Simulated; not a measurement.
# GaGe, a composed functional: a self-consistent calculation at fixed positions

Program: an electronic-structure code (development build), plane waves with its own PAW datasets. The system is an isolated atom, molecule or cluster in a periodic box.

## Input

Lengths are in Å, energies in eV and positions fractional. Keys for the starting density, mixing and convergence are left out.

```yaml
crystal:
  lattice:
    - [13.387294, 0.0, 0.0]
    - [0.0, 12.363997, 0.0]
    - [0.0, 0.0, 10.175992]
  atoms:
    - { symbol: Ga, position: [0.2651, 0.305923, 0.860402] }
    - { symbol: Ge, position: [0.460501, 0.476855, 0.894797] }
kpoints:
  mp_grid: { grid: [1, 1, 1], shift: [0.0, 0.0, 0.0] }
magnetization:
  spin_polarized: false
scf:
  occupations: { method: fermi_dirac, width: 0.0164 }
  lower_state_search: "off"
hamiltonian:
  pseudopotentials: { kind: paw }
  xc: { exchange: r2scan, correlation: pbe }
basis:
  ecutwfc: 500
```

## Result

- Free energy: -8085.3762 eV per cell, -4042.6881 eV per atom (its zero depends on the PAW datasets)
- Energy extrapolated to zero smearing: -8085.3648 eV per cell
- Valence electrons: 27
- k-points at the start of the run: 1
- Spin: not polarised

Electrons near each atom are the smooth valence density's integral over a sphere (radii in Å: Ga 1.40, Ge 1.40). The spheres may overlap, only waves up to 11 Å⁻¹ are summed, and the values aren't ionic charges.

| Atom | Electrons |
|---|---|
| Ga 1 | 11.45 |
| Ge 2 | 12.34 |

Long-wave Fourier components of the smooth valence density, as its integral over the cell times exp(-iG·r), in electrons:

| h k l | d, Å | Re | Im |
|---|---|---|---|
| 1 0 0 | 13.387 | -14.5 | -15.8 |
| 0 1 0 | 12.364 | -17.8 | -13.7 |
| 0 0 1 | 10.176 | 18.7 | 17.9 |
| 1 1 0 | 9.083 | 1.29 | 10.3 |
| 1 -1 0 | 9.083 | 25.1 | 4.47 |
| 1 0 1 | 8.101 | 0.41 | -19.0 |
| 1 0 -1 | 8.101 | -22.1 | -1.52 |
| 0 1 1 | 7.857 | -3.04 | -19.9 |
| 0 1 -1 | 7.857 | -22.9 | 2.45 |
| 1 1 1 | 6.776 | -4.33 | 6.21 |
| 1 1 -1 | 6.776 | 9.51 | 8.01 |
| 1 -1 1 | 6.776 | 14.3 | 19.6 |
| 1 -1 -1 | 6.776 | 20.5 | -13.7 |
| 2 0 0 | 6.694 | -0.35 | 8.20 |

This state isn't known to be the ground state.
